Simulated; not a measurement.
# PrSi2Cr3, PBE: a self-consistent calculation at fixed positions

Program: an electronic-structure code (development build), plane waves with its own PAW datasets. The cell is a known structure type with other elements put in, then strained and with its atoms displaced. It was generated, and needn't be a real material.

## Input

Lengths are in Å, energies in eV and positions fractional. Keys for the starting density, mixing and convergence are left out.

```yaml
crystal:
  lattice:
    - [5.899939, -0.107963, 0.13198]
    - [-3.043469, 5.097302, -0.117133]
    - [0.071431, -0.031962, 3.252982]
  atoms:
    - { symbol: Pr, position: [0.996983, 0.979318, 0.96661] }
    - { symbol: Si, position: [0.336943, 0.668322, 0.980281] }
    - { symbol: Si, position: [0.664179, 0.32654, 0.991309] }
    - { symbol: Cr, position: [0.494694, 0.001901, 0.490594] }
    - { symbol: Cr, position: [0.472749, 0.482759, 0.524664] }
    - { symbol: Cr, position: [0.99299, 0.502705, 0.500201] }
kpoints:
  mp_grid: { grid: [4, 4, 6], shift: [0.0, 0.5, 0.0] }
magnetization:
  spin_polarized: false
scf:
  occupations: { method: fermi_dirac, width: 0.0166 }
  lower_state_search: "off"
hamiltonian:
  pseudopotentials: { kind: paw }
  xc: pbe
basis:
  ecutwfc: 420
```

## Result

- Free energy: -18338.5632 eV per cell, -3056.4272 eV per atom (its zero depends on the PAW datasets)
- Energy extrapolated to zero smearing: -18338.5543 eV per cell
- Valence electrons: 63
- k-points at the start of the run: 48
- Spin: not polarised

Electrons near each atom are the smooth valence density's integral over a sphere (radii in Å: Pr 1.40, Si 1.40, Cr 1.40). The spheres may overlap, only waves up to 11 Å⁻¹ are summed, and the values aren't ionic charges.

| Atom | Electrons |
|---|---|
| Pr 1 | 10.43 |
| Si 2 | 4.05 |
| Si 3 | 4.02 |
| Cr 4 | 13.73 |
| Cr 5 | 13.64 |
| Cr 6 | 13.69 |

Long-wave Fourier components of the smooth valence density, as its integral over the cell times exp(-iG·r), in electrons:

| h k l | d, Å | Re | Im |
|---|---|---|---|
| 1 -1 0 | 5.169 | -5.36 | -1.53 |
| 0 1 0 | 5.040 | -5.16 | -0.06 |
| 1 0 0 | 5.009 | -5.19 | -1.73 |
| 0 0 1 | 3.250 | -20.7 | 2.55 |
| 1 -2 0 | 2.965 | -1.94 | -0.81 |
| 2 -1 0 | 2.946 | -1.57 | -2.98 |
| 1 1 0 | 2.874 | -2.42 | 2.86 |
| 1 -1 1 | 2.813 | 13.0 | 2.73 |
| 1 0 1 | 2.762 | 12.8 | 1.59 |
| 0 1 -1 | 2.755 | 12.6 | 2.50 |
| 0 1 1 | 2.708 | 12.4 | 0.48 |
| 1 -1 -1 | 2.694 | 12.6 | -2.85 |
| 1 0 -1 | 2.692 | 12.0 | 1.38 |
| 2 -2 0 | 2.585 | 28.6 | 1.94 |

This state isn't known to be the ground state.
